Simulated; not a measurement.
# Zn6Ge3La2, a composed functional: a self-consistent calculation at fixed positions

Program: an electronic-structure code (development build), plane waves with its own PAW datasets. The cell is strained, with displaced atoms. It was generated, and needn't be a real material.

## Input

Lengths are in Å, energies in eV and positions fractional. Keys for the starting density, mixing and convergence are left out.

```yaml
crystal:
  lattice:
    - [7.670458, -0.040259, -0.139842]
    - [-3.870094, 6.510617, -0.016718]
    - [-0.075276, -0.053852, 4.108675]
  atoms:
    - { symbol: Zn, position: [0.175083, 0.997754, 0.997875] }
    - { symbol: Zn, position: [0.808261, 0.816606, 0.025414] }
    - { symbol: Zn, position: [0.991246, 0.18303, 0.988986] }
    - { symbol: Ge, position: [0.381384, 0.002141, 0.488123] }
    - { symbol: Ge, position: [0.615925, 0.611208, 0.50778] }
    - { symbol: Ge, position: [0.010131, 0.364241, 0.512569] }
    - { symbol: La, position: [0.329021, 0.665359, 0.000136] }
    - { symbol: La, position: [0.67335, 0.338378, 0.998746] }
    - { symbol: Zn, position: [0.715544, 0.992746, 0.506074] }
    - { symbol: Zn, position: [0.295613, 0.284386, 0.512237] }
    - { symbol: Zn, position: [0.008829, 0.712301, 0.50175] }
kpoints:
  mp_grid: { grid: [3, 3, 5], shift: [0.5, 0.5, 0.5] }
magnetization:
  spin_polarized: false
scf:
  occupations: { method: cold, width: 0.0132 }
  lower_state_search: "off"
hamiltonian:
  pseudopotentials: { kind: paw }
  xc: { exchange: r2scan, correlation: pbe }
basis:
  ecutwfc: 500
```

## Result

- Free energy: -45390.8616 eV per cell, -4126.4420 eV per atom (its zero depends on the PAW datasets)
- Energy extrapolated to zero smearing: -45390.8616 eV per cell
- Valence electrons: 136
- k-points at the start of the run: 23
- Spin: not polarised

Electrons near each atom are the smooth valence density's integral over a sphere (radii in Å: Zn 1.40, Ge 1.40, La 1.40). The spheres may overlap, only waves up to 11 Å⁻¹ are summed, and the values aren't ionic charges.

| Atom | Electrons |
|---|---|
| Zn 1 | 11.48 |
| Zn 2 | 11.53 |
| Zn 3 | 11.60 |
| Ge 4 | 13.23 |
| Ge 5 | 13.26 |
| Ge 6 | 13.30 |
| La 7 | 8.27 |
| La 8 | 8.24 |
| Zn 9 | 11.37 |
| Zn 10 | 11.37 |
| Zn 11 | 11.27 |

Long-wave Fourier components of the smooth valence density, as its integral over the cell times exp(-iG·r), in electrons:

| h k l | d, Å | Re | Im |
|---|---|---|---|
| 1 -1 0 | 6.634 | 12.6 | 1.44 |
| 1 0 0 | 6.568 | 11.1 | -0.27 |
| 0 1 0 | 6.489 | 11.7 | -0.85 |
| 0 0 1 | 4.106 | -21.7 | 1.14 |
| 2 -1 0 | 3.833 | -17.3 | 16.8 |
| 1 -2 0 | 3.786 | -16.5 | -11.8 |
| 1 1 0 | 3.749 | -13.6 | -13.2 |
| 1 0 -1 | 3.554 | 11.5 | 0.94 |
| 1 -1 -1 | 3.520 | 11.7 | 0.36 |
| 0 1 -1 | 3.512 | 8.12 | 2.82 |
| 1 -1 1 | 3.463 | 8.16 | 0.35 |
| 0 1 1 | 3.428 | 13.7 | -0.78 |
| 1 0 1 | 3.413 | 13.3 | 2.91 |
| 2 -2 0 | 3.317 | -6.51 | 0.20 |

This state isn't known to be the ground state.
